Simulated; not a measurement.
# TiNaSe2, a composed functional: a self-consistent calculation at fixed positions

Program: an electronic-structure code (development build), plane waves with its own PAW datasets. The cell is a known structure type with other elements put in, at an estimated volume. It was generated, and needn't be a real material.

## Input

Lengths are in Å, energies in eV and positions fractional. Keys for the starting density, mixing and convergence are left out.

```yaml
crystal:
  lattice:
    - [1.818013, 3.148888, 0.0]
    - [-1.818013, 3.148888, 0.0]
    - [-1.818013, 1.049626, 7.190295]
  atoms:
    - { symbol: Ti, position: [0.0, 0.0, 0.0], spin: 1.0 }
    - { symbol: Na, position: [0.5, 0.0, 0.5] }
    - { symbol: Se, position: [0.274, 0.452, 0.822] }
    - { symbol: Se, position: [0.726, 0.548, 0.178] }
kpoints:
  mp_grid: { grid: [4, 4, 2], shift: [0, 0, 0] }
magnetization:
  spin_polarized: true
scf:
  occupations: { method: cold, width: 0.0605 }
hamiltonian:
  pseudopotentials: { kind: paw }
  xc: { preset: r2scan0, exx: 0.198 }
basis:
  ecutwfc: 500
```

## Result

The hybrid ran on the mesh above. Its free energy and density were then corrected to a 6×6×3 mesh, by adding the change that an r2SCAN run showed between the two meshes.

- Free energy: -14951.7932 eV per cell, -3737.9483 eV per atom (its zero depends on the PAW datasets)
- Valence electrons: 53
- k-points at the start of the run: 14
- Spin: collinear
- Total spin moment of the cell: about 1.0 μB

Electrons near each atom are the smooth valence density's integral over a sphere (radii in Å: Ti 1.40, Na 1.40, Se 1.40). The spheres may overlap, only waves up to 11 Å⁻¹ are summed, and the values aren't ionic charges. The spin moments are the program's own, from other spheres that don't overlap.

| Atom | Electrons | Spin moment, μB |
|---|---|---|
| Ti 1 | 11.22 | 0.79 |
| Na 2 | 8.23 | 0.01 |
| Se 3 | 15.37 | -0.01 |
| Se 4 | 15.37 | -0.01 |

Long-wave Fourier components of the smooth valence density, as its integral over the cell times exp(-iG·r), in electrons:

| h k l | d, Å | Re | Im |
|---|---|---|---|
| 0 0 1 | 7.190 | 15.5 | 0.00 |
| 0 0 2 | 3.595 | 0.11 | 0.00 |
| 0 1 1 | 3.116 | -2.59 | 0.00 |
| 1 0 0 | 3.116 | -2.59 | 0.00 |
| 1 1 0 | 3.116 | -2.59 | 0.00 |
| 0 1 0 | 3.023 | -7.05 | 0.00 |
| 1 0 -1 | 3.023 | -7.04 | 0.00 |
| 1 1 1 | 3.023 | -7.04 | 0.00 |
| 0 1 2 | 2.719 | 29.9 | 0.00 |
| 1 0 1 | 2.719 | 30.0 | 0.00 |
| 1 1 -1 | 2.719 | 30.0 | 0.00 |
| 0 1 -1 | 2.543 | -13.2 | 0.00 |
| 1 1 2 | 2.543 | -13.2 | 0.00 |
| 1 0 -2 | 2.543 | -13.2 | 0.00 |

This state isn't known to be the ground state.
